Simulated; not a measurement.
# Hg2I2S2, a composed functional: a self-consistent calculation at fixed positions

Program: an electronic-structure code (development build), plane waves with its own PAW datasets. The cell is a known structure type with other elements put in, then strained and with its atoms displaced. It was generated, and needn't be a real material.

## Input

Lengths are in Å, energies in eV and positions fractional. Keys for the starting density, mixing and convergence are left out.

```yaml
crystal:
  lattice:
    - [6.631025, 0.009101, 0.005689]
    - [0.006238, 4.545783, -0.005761]
    - [-0.207467, -0.012057, 9.311604]
  atoms:
    - { symbol: Hg, position: [0.053851, 0.239765, 0.208775] }
    - { symbol: Hg, position: [0.944684, 0.758127, 0.817846] }
    - { symbol: I, position: [0.740646, 0.207154, 0.030062] }
    - { symbol: I, position: [0.278659, 0.747348, 0.976249] }
    - { symbol: S, position: [0.337479, 0.242547, 0.337673] }
    - { symbol: S, position: [0.648725, 0.71754, 0.616143] }
kpoints:
  mp_grid: { grid: [3, 4, 2], shift: [0.5, 0.0, 0.5] }
magnetization:
  spin_polarized: false
scf:
  occupations: { method: gaussian, width: 0.0121 }
  lower_state_search: "off"
hamiltonian:
  pseudopotentials: { kind: paw }
  xc:
    exchange: { pbe: { weight: 1.0, kappa: 0.687, mu: 0.1808 } }
    correlation: lyp
basis:
  ecutwfc: 420
```

## Result

- Free energy: -44191.7924 eV per cell, -7365.2987 eV per atom (its zero depends on the PAW datasets)
- Energy extrapolated to zero smearing: -44191.7913 eV per cell
- Valence electrons: 86
- k-points at the start of the run: 12
- Spin: not polarised

Electrons near each atom are the smooth valence density's integral over a sphere (radii in Å: Hg 1.40, I 1.40, S 1.32). The spheres may overlap, only waves up to 11 Å⁻¹ are summed, and the values aren't ionic charges.

| Atom | Electrons |
|---|---|
| Hg 1 | 18.69 |
| Hg 2 | 18.47 |
| I 3 | 15.07 |
| I 4 | 15.05 |
| S 5 | 5.13 |
| S 6 | 4.82 |

Long-wave Fourier components of the smooth valence density, as its integral over the cell times exp(-iG·r), in electrons:

| h k l | d, Å | Re | Im |
|---|---|---|---|
| 0 0 1 | 9.312 | 36.9 | -2.69 |
| 1 0 0 | 6.630 | 24.3 | 0.08 |
| 1 0 -1 | 5.456 | 22.7 | 1.27 |
| 1 0 1 | 5.347 | -1.13 | -0.59 |
| 0 0 2 | 4.656 | -0.81 | 2.72 |
| 0 1 0 | 4.546 | 4.48 | 0.39 |
| 0 1 -1 | 4.089 | 42.4 | 3.70 |
| 0 1 1 | 4.081 | -34.2 | 0.55 |
| 1 0 -2 | 3.849 | -30.5 | -1.12 |
| 1 0 2 | 3.772 | -15.6 | 6.03 |
| 1 1 0 | 3.754 | 9.45 | 0.93 |
| 1 -1 0 | 3.744 | -5.93 | 4.25 |
| 1 1 -1 | 3.499 | 43.3 | 4.24 |
| 1 -1 -1 | 3.486 | -43.4 | 2.68 |

This state isn't known to be the ground state.
